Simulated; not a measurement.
# Pr2Bi6Yb2, a composed functional: a self-consistent calculation at fixed positions

Program: an electronic-structure code (development build), plane waves with its own PAW datasets. The cell is a known structure type with other elements put in, then strained and with its atoms displaced. It was generated, and needn't be a real material.

## Input

Lengths are in Å, energies in eV and positions fractional. Keys for the starting density, mixing and convergence are left out.

```yaml
crystal:
  lattice:
    - [4.218789, -0.094014, -0.089944]
    - [2.262209, -6.873316, 0.01852]
    - [0.221052, 0.096, -10.363335]
  atoms:
    - { symbol: Pr, position: [0.770879, 0.511604, 0.74974] }
    - { symbol: Pr, position: [0.242393, 0.489064, 0.255231] }
    - { symbol: Bi, position: [0.375933, 0.297176, 0.936737] }
    - { symbol: Bi, position: [0.652899, 0.707119, 0.433974] }
    - { symbol: Bi, position: [0.641773, 0.726243, 0.065927] }
    - { symbol: Bi, position: [0.362398, 0.283806, 0.565449] }
    - { symbol: Yb, position: [0.994329, 0.011665, 0.008696] }
    - { symbol: Yb, position: [0.997176, 0.989547, 0.502299] }
    - { symbol: Bi, position: [0.053727, 0.83004, 0.745445] }
    - { symbol: Bi, position: [0.914094, 0.178562, 0.246425] }
kpoints:
  mp_grid: { grid: [5, 3, 2], shift: [0.0, 0.0, 0.5] }
magnetization:
  spin_polarized: false
scf:
  occupations: { method: fermi_dirac, width: 0.0472 }
  lower_state_search: "off"
hamiltonian:
  pseudopotentials: { kind: paw }
  xc: { exchange: rpw86, correlation: pbe }
basis:
  ecutwfc: 420
```

## Result

- Free energy: -116607.9089 eV per cell, -11660.7909 eV per atom (its zero depends on the PAW datasets)
- Energy extrapolated to zero smearing: -116607.8076 eV per cell
- Valence electrons: 164
- k-points at the start of the run: 15
- Spin: not polarised

Electrons near each atom are the smooth valence density's integral over a sphere (radii in Å: Pr 1.40, Bi 1.40, Yb 1.40). The spheres may overlap, only waves up to 11 Å⁻¹ are summed, and the values aren't ionic charges.

| Atom | Electrons |
|---|---|
| Pr 1 | 10.49 |
| Pr 2 | 10.50 |
| Bi 3 | 12.98 |
| Bi 4 | 13.02 |
| Bi 5 | 12.96 |
| Bi 6 | 12.99 |
| Yb 7 | 22.30 |
| Yb 8 | 22.28 |
| Bi 9 | 13.08 |
| Bi 10 | 13.12 |

Long-wave Fourier components of the smooth valence density, as its integral over the cell times exp(-iG·r), in electrons:

| h k l | d, Å | Re | Im |
|---|---|---|---|
| 0 0 1 | 10.355 | -0.45 | -1.19 |
| 0 1 0 | 6.820 | 22.3 | -0.20 |
| 0 1 -1 | 5.749 | 5.03 | -2.40 |
| 0 1 1 | 5.644 | -3.71 | -3.64 |
| 0 0 2 | 5.177 | 30.9 | -3.69 |
| 0 1 -2 | 4.164 | 38.2 | 5.09 |
| 0 1 2 | 4.085 | 37.5 | -5.17 |
| 1 1 0 | 4.077 | 27.2 | 4.00 |
| 1 0 0 | 3.975 | 31.4 | 4.18 |
| 1 1 1 | 3.841 | -9.09 | -2.87 |
| 1 0 1 | 3.770 | 4.53 | 1.08 |
| 1 1 -1 | 3.748 | 10.9 | -0.38 |
| 1 0 -1 | 3.654 | -6.93 | 0.64 |
| 0 0 3 | 3.452 | 1.01 | -2.34 |

This state isn't known to be the ground state.
